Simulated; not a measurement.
# BiEr3, r2SCANh: a self-consistent calculation at fixed positions

Program: an electronic-structure code (development build), plane waves with its own PAW datasets. The cell is a known structure type with other elements put in, at an estimated volume. It was generated, and needn't be a real material.

## Input

Lengths are in Å, energies in eV and positions fractional. Keys for the starting density, mixing and convergence are left out.

```yaml
crystal:
  lattice:
    - [4.755028, 0.0, 0.0]
    - [0.0, 4.755028, 0.0]
    - [0.0, 0.0, 4.755028]
  atoms:
    - { symbol: Bi, position: [0.0, 0.0, 0.0] }
    - { symbol: Er, position: [0.0, 0.5, 0.5] }
    - { symbol: Er, position: [0.5, 0.0, 0.5] }
    - { symbol: Er, position: [0.5, 0.5, 0.0] }
kpoints:
  mp_grid: { grid: [2, 2, 2], shift: [0, 0, 0] }
magnetization:
  spin_polarized: false
scf:
  occupations: { method: fermi_dirac, width: 0.105 }
hamiltonian:
  pseudopotentials: { kind: paw }
  xc: r2scanh
basis:
  ecutwfc: 500
```

## Result

The hybrid ran on the mesh above. Its free energy and density were then corrected to a 4×4×4 mesh, by adding the change that an r2SCAN run showed between the two meshes.

- Free energy: -48694.4571 eV per cell, -12173.6143 eV per atom (its zero depends on the PAW datasets)
- Valence electrons: 81
- k-points at the start of the run: 4
- Spin: not polarised

Electrons near each atom are the smooth valence density's integral over a sphere (radii in Å: Bi 1.40, Er 1.40). The spheres may overlap, only waves up to 11 Å⁻¹ are summed, and the values aren't ionic charges.

| Atom | Electrons |
|---|---|
| Bi 1 | 13.06 |
| Er 2 | 20.12 |
| Er 3 | 20.12 |
| Er 4 | 20.12 |

Long-wave Fourier components of the smooth valence density, as its integral over the cell times exp(-iG·r), in electrons:

| h k l | d, Å | Re | Im |
|---|---|---|---|
| 0 0 1 | 4.755 | -6.85 | 0.00 |
| 0 1 0 | 4.755 | -6.85 | 0.00 |
| 1 0 0 | 4.755 | -6.85 | 0.00 |
| 0 1 1 | 3.362 | -6.56 | 0.00 |
| 0 1 -1 | 3.362 | -6.56 | 0.00 |
| 1 0 1 | 3.362 | -6.56 | 0.00 |
| 1 0 -1 | 3.362 | -6.56 | 0.00 |
| 1 1 0 | 3.362 | -6.56 | 0.00 |
| 1 -1 0 | 3.362 | -6.56 | 0.00 |
| 1 1 1 | 2.745 | 48.2 | 0.00 |
| 1 1 -1 | 2.745 | 48.2 | 0.00 |
| 1 -1 1 | 2.745 | 48.2 | 0.00 |
| 1 -1 -1 | 2.745 | 48.2 | 0.00 |
| 0 0 2 | 2.377 | 42.9 | 0.00 |

A later search on this cell and these settings reached a lower state, so the state above isn't the ground state.
